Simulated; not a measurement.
# AgBC4N4, a composed functional: a self-consistent calculation at fixed positions

Program: an electronic-structure code (development build), plane waves with its own PAW datasets. The cell is a known structure type with other elements put in, at an estimated volume. It was generated, and needn't be a real material.

## Input

Lengths are in Å, energies in eV and positions fractional. Keys for the starting density, mixing and convergence are left out.

```yaml
crystal:
  lattice:
    - [5.508219, 0.0, 0.0]
    - [0.0, 5.508219, 0.0]
    - [0.0, 0.0, 5.508219]
  atoms:
    - { symbol: Ag, position: [0.5, 0.5, 0.5] }
    - { symbol: B, position: [0.0, 0.0, 0.0] }
    - { symbol: C, position: [0.83125, 0.16875, 0.16875] }
    - { symbol: C, position: [0.16875, 0.16875, 0.83125] }
    - { symbol: C, position: [0.16875, 0.83125, 0.16875] }
    - { symbol: C, position: [0.83125, 0.83125, 0.83125] }
    - { symbol: "N", position: [0.7101, 0.2899, 0.2899] }
    - { symbol: "N", position: [0.2899, 0.2899, 0.7101] }
    - { symbol: "N", position: [0.2899, 0.7101, 0.2899] }
    - { symbol: "N", position: [0.7101, 0.7101, 0.7101] }
kpoints:
  mp_grid: { grid: [2, 2, 2], shift: [0, 0, 0] }
magnetization:
  spin_polarized: false
scf:
  occupations: { method: methfessel_paxton, width: 0.0197 }
hamiltonian:
  pseudopotentials: { kind: paw }
  xc: { exchange: pbe, correlation: pbe, exx: { coeff: 0.324 } }
basis:
  ecutwfc: 420
```

## Result

The hybrid ran on the mesh above. Its free energy and density were then corrected to a 3×3×3 mesh, by adding the change that a PBE run showed between the two meshes.

- Free energy: -10285.4424 eV per cell, -1028.5442 eV per atom (its zero depends on the PAW datasets)
- Valence electrons: 58
- k-points at the start of the run: 4
- Spin: not polarised

Electrons near each atom are the smooth valence density's integral over a sphere (radii in Å: Ag 1.40, B 1.15, C 1.06, N 1.02). The spheres may overlap, only waves up to 11 Å⁻¹ are summed, and the values aren't ionic charges.

| Atom | Electrons |
|---|---|
| Ag 1 | 18.73 |
| B 2 | 3.80 |
| C 3 | 4.75 |
| C 4 | 4.75 |
| C 5 | 4.75 |
| C 6 | 4.75 |
| N 7 | 5.39 |
| N 8 | 5.39 |
| N 9 | 5.39 |
| N 10 | 5.39 |

Long-wave Fourier components of the smooth valence density, as its integral over the cell times exp(-iG·r), in electrons:

| h k l | d, Å | Re | Im |
|---|---|---|---|
| 0 0 1 | 5.508 | -12.3 | 0.00 |
| 0 1 0 | 5.508 | -12.3 | 0.00 |
| 1 0 0 | 5.508 | -12.3 | 0.00 |
| 0 1 1 | 3.895 | 20.1 | 0.00 |
| 0 1 -1 | 3.895 | 20.1 | 0.00 |
| 1 0 1 | 3.895 | 20.1 | 0.00 |
| 1 0 -1 | 3.895 | 20.1 | 0.00 |
| 1 1 0 | 3.895 | 20.1 | 0.00 |
| 1 -1 0 | 3.895 | 20.1 | 0.00 |
| 1 1 1 | 3.180 | -10.8 | -19.1 |
| 1 1 -1 | 3.180 | -10.8 | 19.1 |
| 1 -1 1 | 3.180 | -10.8 | 19.1 |
| 1 -1 -1 | 3.180 | -10.8 | -19.1 |
| 0 0 2 | 2.754 | -2.07 | 0.00 |

This state isn't known to be the ground state.
